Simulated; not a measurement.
# SrMoO3, PBE +U with spin-orbit coupling: a self-consistent calculation at fixed positions

Program: an electronic-structure code (development build), plane waves with its own PAW datasets. The cell is a known structure type with other elements put in, then strained and with its atoms displaced. It was generated, and needn't be a real material.

## Input

Lengths are in Å, energies in eV and positions fractional. Keys for the starting density, mixing and convergence are left out.

```yaml
crystal:
  lattice:
    - [3.889599, 0.092821, -0.042804]
    - [0.092821, 3.985186, -0.048706]
    - [-0.042804, -0.048706, 3.83234]
  atoms:
    - { symbol: Sr, position: [0.503649, 0.532508, 0.481418] }
    - { symbol: Mo, position: [0.009988, 0.007886, 0.985807], spin: 2, spin_axis: [0.48633, 0.87304, -0.03585] }
    - { symbol: O, position: [0.484453, 0.987697, 0.028501] }
    - { symbol: O, position: [0.019106, 0.490521, 0.994846] }
    - { symbol: O, position: [0.966741, 0.012671, 0.484039] }
kpoints:
  mp_grid: { grid: [5, 5, 5], shift: [0.5, 0.0, 0.0] }
magnetization:
  noncollinear: true
  spin_orbit: true
scf:
  occupations: { method: fermi_dirac, width: 0.0267 }
hamiltonian:
  pseudopotentials: { kind: paw_fr }
  xc: pbe
  hubbard:
    projectors: all-electron-ortho-atomic
    sites: [{ species: Mo, l: d, u_eff: 2.04 }]
basis:
  ecutwfc: 420
```

## Result

- Free energy: -10205.7659 eV per cell, -2041.1532 eV per atom (its zero depends on the PAW datasets)
- Energy extrapolated to zero smearing: -10205.7649 eV per cell
- Valence electrons: 42
- k-points at the start of the run: 125
- Spin: spinor wavefunctions
- Total spin moment of the cell: about (0.0, -0.1, 0.0) μB

Electrons near each atom are the smooth valence density's integral over a sphere (radii in Å: Sr 1.40, Mo 1.40, O 0.95). The spheres may overlap, only waves up to 11 Å⁻¹ are summed, and the values aren't ionic charges. The spin moments are the program's own, under a smooth weight round each atom that overlaps its neighbours', so an atom can show some of a neighbour's spin and they needn't add up to the total.

| Atom | Electrons | Spin moment (x, y, z), μB |
|---|---|---|
| Sr 1 | 8.10 | 0.00, 0.00, 0.00 |
| Mo 2 | 13.82 | -0.01, -0.07, -0.01 |
| O 3 | 5.83 | 0.00, -0.03, 0.00 |
| O 4 | 5.78 | 0.00, 0.00, 0.00 |
| O 5 | 5.84 | 0.00, -0.02, -0.01 |

Eigenvalues of the Hubbard occupation matrices (spin and orbital together):

- Mo 2 4d: 0.34 0.34 0.35 0.35 0.44 0.47 0.53 0.56 0.57 0.63

Long-wave Fourier components of the smooth valence density, as the integral over the cell of the density times exp(-iG·r), in electrons:

| h k l | d, Å | Re | Im |
|---|---|---|---|
| 0 1 0 | 3.981 | 8.71 | 0.47 |
| 1 0 0 | 3.886 | 8.43 | -0.51 |
| 0 0 1 | 3.831 | 8.46 | -1.11 |
| 1 1 0 | 2.848 | 7.13 | -1.74 |
| 0 1 -1 | 2.794 | 6.69 | -0.59 |
| 1 0 -1 | 2.757 | 6.91 | -3.93 |
| 0 1 1 | 2.728 | 6.74 | -0.99 |
| 1 -1 0 | 2.718 | 6.55 | 2.51 |
| 1 0 1 | 2.699 | 6.84 | -0.75 |
| 1 1 -1 | 2.322 | -8.23 | -1.10 |
| 1 1 1 | 2.250 | -8.12 | -0.50 |
| 1 -1 1 | 2.218 | -7.64 | -0.72 |
| 1 -1 -1 | 2.215 | -7.91 | -1.33 |
| 0 2 0 | 1.990 | 15.3 | -0.96 |

This state isn't known to be the ground state.
